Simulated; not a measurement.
# YRbFe2O5, PBE: a self-consistent calculation at fixed positions

Program: an electronic-structure code (development build), plane waves with its own PAW datasets. The cell is a slab in vacuum. It was generated, and needn't be a real material.

## Input

Lengths are in Å, energies in eV and positions fractional. Keys for the starting density, mixing and convergence are left out.

```yaml
crystal:
  lattice:
    - [7.733554, 0.0, 0.0]
    - [-0.014396, 5.695114, 0.0]
    - [0.0, 0.0, 13.041475]
  atoms:
    - { symbol: "Y", position: [0.478656, 0.859447, 0.06036] }
    - { symbol: Rb, position: [0.9829, 0.893941, 0.055023] }
    - { symbol: Fe, position: [0.268507, 0.364875, 0.051782] }
    - { symbol: Fe, position: [0.757851, 0.395502, 0.049317] }
    - { symbol: O, position: [0.98853, 0.370456, 0.041539] }
    - { symbol: O, position: [0.289649, 0.190435, 0.150754] }
    - { symbol: O, position: [0.676665, 0.148975, 0.175192] }
    - { symbol: O, position: [0.312568, 0.652903, 0.154747] }
    - { symbol: O, position: [0.724797, 0.596855, 0.157766] }
kpoints:
  mp_grid: { grid: [3, 3, 1], shift: [0.5, 0.5, 0.0] }
magnetization:
  spin_polarized: false
scf:
  occupations: { method: fermi_dirac, width: 0.1294 }
  lower_state_search: "off"
hamiltonian:
  pseudopotentials: { kind: paw }
  xc: pbe
basis:
  ecutwfc: 420
```

## Result

- Free energy: -18904.6193 eV per cell, -2100.5133 eV per atom (its zero depends on the PAW datasets)
- Energy extrapolated to zero smearing: -18904.2044 eV per cell
- Valence electrons: 82
- k-points at the start of the run: 5
- Spin: not polarised

Electrons near each atom are the smooth valence density's integral over a sphere (radii in Å: Y 1.40, Rb 1.40, Fe 1.40, O 0.95). The spheres may overlap, only waves up to 11 Å⁻¹ are summed, and the values aren't ionic charges.

| Atom | Electrons |
|---|---|
| Y 1 | 8.78 |
| Rb 2 | 7.48 |
| Fe 3 | 16.11 |
| Fe 4 | 15.91 |
| O 5 | 5.54 |
| O 6 | 5.54 |
| O 7 | 5.28 |
| O 8 | 5.46 |
| O 9 | 5.40 |

Long-wave Fourier components of the smooth valence density, as its integral over the cell times exp(-iG·r), in electrons:

| h k l | d, Å | Re | Im |
|---|---|---|---|
| 0 0 1 | 13.041 | 65.5 | -38.4 |
| 1 0 0 | 7.734 | -4.00 | 0.08 |
| 1 0 1 | 6.652 | -0.23 | 5.10 |
| 1 0 -1 | 6.652 | -0.61 | -6.29 |
| 0 0 2 | 6.521 | 30.7 | -51.7 |
| 0 1 0 | 5.695 | -16.5 | -14.8 |
| 0 1 1 | 5.219 | -20.0 | -7.66 |
| 0 1 -1 | 5.219 | -10.1 | -18.7 |
| 1 0 2 | 4.985 | 5.10 | 4.02 |
| 1 0 -2 | 4.985 | 7.55 | -6.20 |
| 1 -1 0 | 4.591 | -1.86 | 1.22 |
| 1 1 0 | 4.580 | -4.03 | -6.68 |
| 0 0 3 | 4.347 | 4.71 | -39.9 |
| 1 -1 1 | 4.331 | -1.15 | 2.45 |

This state isn't known to be the ground state.
